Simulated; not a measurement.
# Li2Ge2Cu4Y3I3, r2SCAN: a self-consistent calculation at fixed positions

Program: an electronic-structure code (development build), plane waves with its own PAW datasets. The cell is a stack of two films. It was generated, and needn't be a real material.

## Input

Lengths are in Å, energies in eV and positions fractional. Keys for the starting density, mixing and convergence are left out.

```yaml
crystal:
  lattice:
    - [4.41763, 0.002344, 0.00203]
    - [2.206785, -3.827537, 0.011242]
    - [0.009275, -0.053955, 20.204365]
  atoms:
    - { symbol: Li, position: [0.544304, 0.382062, 0.091366] }
    - { symbol: Li, position: [0.885176, 0.671726, 0.228513] }
    - { symbol: Ge, position: [0.842932, 0.707852, 0.013454] }
    - { symbol: Ge, position: [0.1979, 0.07534, 0.156205] }
    - { symbol: Cu, position: [0.241716, 0.992195, 0.058428] }
    - { symbol: Cu, position: [0.523404, 0.331043, 0.204878] }
    - { symbol: Cu, position: [0.902436, 0.682227, 0.125323] }
    - { symbol: Cu, position: [0.167242, 0.024012, 0.265646] }
    - { symbol: "Y", position: [0.528925, 0.829526, 0.480974] }
    - { symbol: "Y", position: [0.230748, 0.568125, 0.696343] }
    - { symbol: "Y", position: [0.862775, 0.168204, 0.928047] }
    - { symbol: I, position: [0.160924, 0.52621, 0.363335] }
    - { symbol: I, position: [0.90698, 0.128579, 0.58546] }
    - { symbol: I, position: [0.584727, 0.817114, 0.816535] }
kpoints:
  mp_grid: { grid: [5, 5, 1], shift: [0.5, 0.5, 0.5] }
magnetization:
  spin_polarized: false
scf:
  occupations: { method: fermi_dirac, width: 0.0635 }
  lower_state_search: "off"
hamiltonian:
  pseudopotentials: { kind: paw }
  xc: r2scan
basis:
  ecutwfc: 500
```

## Result

- Free energy: -69706.1032 eV per cell, -4979.0074 eV per atom (its zero depends on the PAW datasets)
- Energy extrapolated to zero smearing: -69706.0591 eV per cell
- Valence electrons: 194
- k-points at the start of the run: 13
- Spin: not polarised

Electrons near each atom are the smooth valence density's integral over a sphere (radii in Å: Li 1.40, Ge 1.40, Cu 1.40, Y 1.40, I 1.40). The spheres may overlap, only waves up to 11 Å⁻¹ are summed, and the values aren't ionic charges.

| Atom | Electrons |
|---|---|
| Li 1 | 3.00 |
| Li 2 | 3.26 |
| Ge 3 | 13.15 |
| Ge 4 | 13.63 |
| Cu 5 | 18.93 |
| Cu 6 | 18.46 |
| Cu 7 | 18.74 |
| Cu 8 | 18.47 |
| Y 9 | 8.73 |
| Y 10 | 8.73 |
| Y 11 | 8.81 |
| I 12 | 15.08 |
| I 13 | 15.12 |
| I 14 | 15.12 |

Long-wave Fourier components of the smooth valence density, as its integral over the cell times exp(-iG·r), in electrons:

| h k l | d, Å | Re | Im |
|---|---|---|---|
| 0 0 1 | 20.204 | 35.7 | -49.5 |
| 0 0 2 | 10.102 | -10.8 | -37.6 |
| 0 0 3 | 6.735 | -14.2 | -2.40 |
| 0 0 4 | 5.051 | -3.88 | -13.8 |
| 0 0 5 | 4.041 | 14.6 | -5.37 |
| 0 1 0 | 3.829 | 23.5 | 12.1 |
| 1 0 0 | 3.828 | 20.0 | -15.1 |
| 1 1 0 | 3.825 | -7.22 | -14.4 |
| 0 1 1 | 3.765 | 1.05 | 11.1 |
| 1 0 -1 | 3.763 | 33.7 | 18.4 |
| 1 1 1 | 3.760 | -17.5 | -8.98 |
| 1 0 1 | 3.760 | -25.2 | -5.38 |
| 0 1 -1 | 3.758 | 22.7 | 15.2 |
| 1 1 -1 | 3.756 | -18.1 | -14.6 |

This state isn't known to be the ground state.
